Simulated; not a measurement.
# NaO5H10, r2SCAN: a self-consistent calculation at fixed positions

Program: an electronic-structure code (development build), plane waves with its own PAW datasets. The system is an isolated atom, molecule or cluster in a periodic box.

## Input

Lengths are in Å, energies in eV and positions fractional. Keys for the starting density, mixing and convergence are left out.

```yaml
crystal:
  lattice:
    - [14.969044, 0.0, 0.0]
    - [0.0, 15.429496, 0.0]
    - [0.0, 0.0, 15.204478]
  atoms:
    - { symbol: Na, position: [0.529943654, 0.487958461, 0.534749011] }
    - { symbol: O, position: [0.411105397, 0.420091371, 0.58938427] }
    - { symbol: H, position: [0.351415209, 0.431344395, 0.582627351] }
    - { symbol: H, position: [0.413019913, 0.36794791, 0.625884936] }
    - { symbol: O, position: [0.593569304, 0.599114199, 0.609723196] }
    - { symbol: H, position: [0.578169291, 0.659071818, 0.609383817] }
    - { symbol: H, position: [0.639329458, 0.593662112, 0.649432349] }
    - { symbol: O, position: [0.582400124, 0.452302124, 0.402874934] }
    - { symbol: H, position: [0.566631067, 0.473055957, 0.345973734] }
    - { symbol: H, position: [0.630140788, 0.411072867, 0.3908702] }
    - { symbol: O, position: [0.436506796, 0.584077541, 0.469598049] }
    - { symbol: H, position: [0.415596103, 0.640017426, 0.491352472] }
    - { symbol: H, position: [0.413545411, 0.580373879, 0.408917527] }
    - { symbol: O, position: [0.623309061, 0.39567398, 0.594892225] }
    - { symbol: H, position: [0.648584791, 0.397639847, 0.654026266] }
    - { symbol: H, position: [0.642543928, 0.340928182, 0.572602498] }
kpoints:
  mp_grid: { grid: [1, 1, 1], shift: [0.0, 0.0, 0.0] }
magnetization:
  spin_polarized: false
scf:
  occupations: { method: methfessel_paxton, width: 0.1777 }
  lower_state_search: "off"
hamiltonian:
  pseudopotentials: { kind: paw }
  xc: r2scan
basis:
  ecutwfc: 500
```

## Result

- Free energy: -4490.8393 eV per cell, -280.6775 eV per atom (its zero depends on the PAW datasets)
- Energy extrapolated to zero smearing: -4490.8267 eV per cell
- Valence electrons: 49
- k-points at the start of the run: 1
- Spin: not polarised

Electrons near each atom are the smooth valence density's integral over a sphere (radii in Å: Na 1.40, O 0.95, H 0.66). The spheres may overlap, only waves up to 11 Å⁻¹ are summed, and the values aren't ionic charges.

| Atom | Electrons |
|---|---|
| Na 1 | 8.54 |
| O 2 | 6.04 |
| H 3 | 1.20 |
| H 4 | 1.02 |
| O 5 | 6.07 |
| H 6 | 1.08 |
| H 7 | 1.19 |
| O 8 | 6.01 |
| H 9 | 1.09 |
| H 10 | 1.03 |
| O 11 | 5.98 |
| H 12 | 1.03 |
| H 13 | 1.00 |
| O 14 | 6.01 |
| H 15 | 1.03 |
| H 16 | 1.08 |

Long-wave Fourier components of the smooth valence density, as its integral over the cell times exp(-iG·r), in electrons:

| h k l | d, Å | Re | Im |
|---|---|---|---|
| 0 1 0 | 15.430 | -41.8 | -3.06 |
| 0 0 1 | 15.204 | -41.2 | 9.41 |
| 1 0 0 | 14.969 | -40.8 | 8.17 |
| 0 1 1 | 10.830 | 36.8 | -4.86 |
| 0 1 -1 | 10.830 | 33.9 | 9.22 |
| 1 1 0 | 10.744 | 37.0 | -5.03 |
| 1 -1 0 | 10.744 | 33.3 | -8.33 |
| 1 0 1 | 10.667 | 32.2 | -12.8 |
| 1 0 -1 | 10.667 | 37.1 | 1.21 |
| 1 1 1 | 8.774 | -31.3 | 7.06 |
| 1 1 -1 | 8.774 | -32.5 | 0.34 |
| 1 -1 1 | 8.774 | -25.8 | 13.0 |
| 1 -1 -1 | 8.774 | -30.6 | -1.31 |
| 0 2 0 | 7.715 | 24.4 | 5.46 |

This state isn't known to be the ground state.
